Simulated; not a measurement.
# BeLi, r2SCAN: a self-consistent calculation at fixed positions

Program: an electronic-structure code (development build), plane waves with its own PAW datasets. The cell is a known structure type with other elements put in, then strained and with its atoms displaced. It was generated, and needn't be a real material.

## Input

Lengths are in Å, energies in eV and positions fractional. Keys for the starting density, mixing and convergence are left out.

```yaml
crystal:
  lattice:
    - [2.653356, -0.042709, -0.071964]
    - [-0.042709, 2.633902, -0.039789]
    - [-0.071964, -0.039789, 2.558654]
  atoms:
    - { symbol: Be, position: [0.988354, 0.990112, 0.975318] }
    - { symbol: Li, position: [0.416119, 0.470208, 0.473948] }
kpoints:
  mp_grid: { grid: [7, 7, 7], shift: [0.0, 0.0, 0.5] }
magnetization:
  spin_polarized: false
scf:
  occupations: { method: cold, width: 0.0612 }
  lower_state_search: "off"
hamiltonian:
  pseudopotentials: { kind: paw }
  xc: r2scan
basis:
  ecutwfc: 500
```

## Result

- Free energy: -297.3099 eV per cell, -148.6550 eV per atom (its zero depends on the PAW datasets)
- Energy extrapolated to zero smearing: -297.3100 eV per cell
- Valence electrons: 5
- k-points at the start of the run: 172
- Spin: not polarised

Electrons near each atom are the smooth valence density's integral over a sphere (radii in Å: Be 1.31, Li 1.40). The spheres may overlap, only waves up to 11 Å⁻¹ are summed, and the values aren't ionic charges.

| Atom | Electrons |
|---|---|
| Be 1 | 1.88 |
| Li 2 | 3.65 |

Long-wave Fourier components of the smooth valence density, as its integral over the cell times exp(-iG·r), in electrons:

| h k l | d, Å | Re | Im |
|---|---|---|---|
| 1 0 0 | 2.649 | -1.18 | -0.88 |
| 0 1 0 | 2.632 | -1.40 | -0.31 |
| 0 0 1 | 2.555 | -1.42 | -0.24 |
| 1 -1 0 | 1.899 | 1.33 | 0.47 |
| 1 0 -1 | 1.893 | 1.30 | 0.50 |
| 0 1 -1 | 1.863 | 1.37 | 0.03 |
| 1 1 0 | 1.837 | 1.03 | 0.90 |
| 0 1 1 | 1.804 | 1.27 | 0.47 |
| 1 0 1 | 1.790 | 1.04 | 0.86 |
| 1 -1 -1 | 1.537 | -1.31 | -0.21 |
| 1 1 -1 | 1.536 | -1.14 | -0.66 |
| 1 -1 1 | 1.512 | -1.15 | -0.61 |
| 1 1 1 | 1.450 | -0.82 | -0.94 |
| 2 0 0 | 1.325 | 0.51 | 0.94 |

This state isn't known to be the ground state.
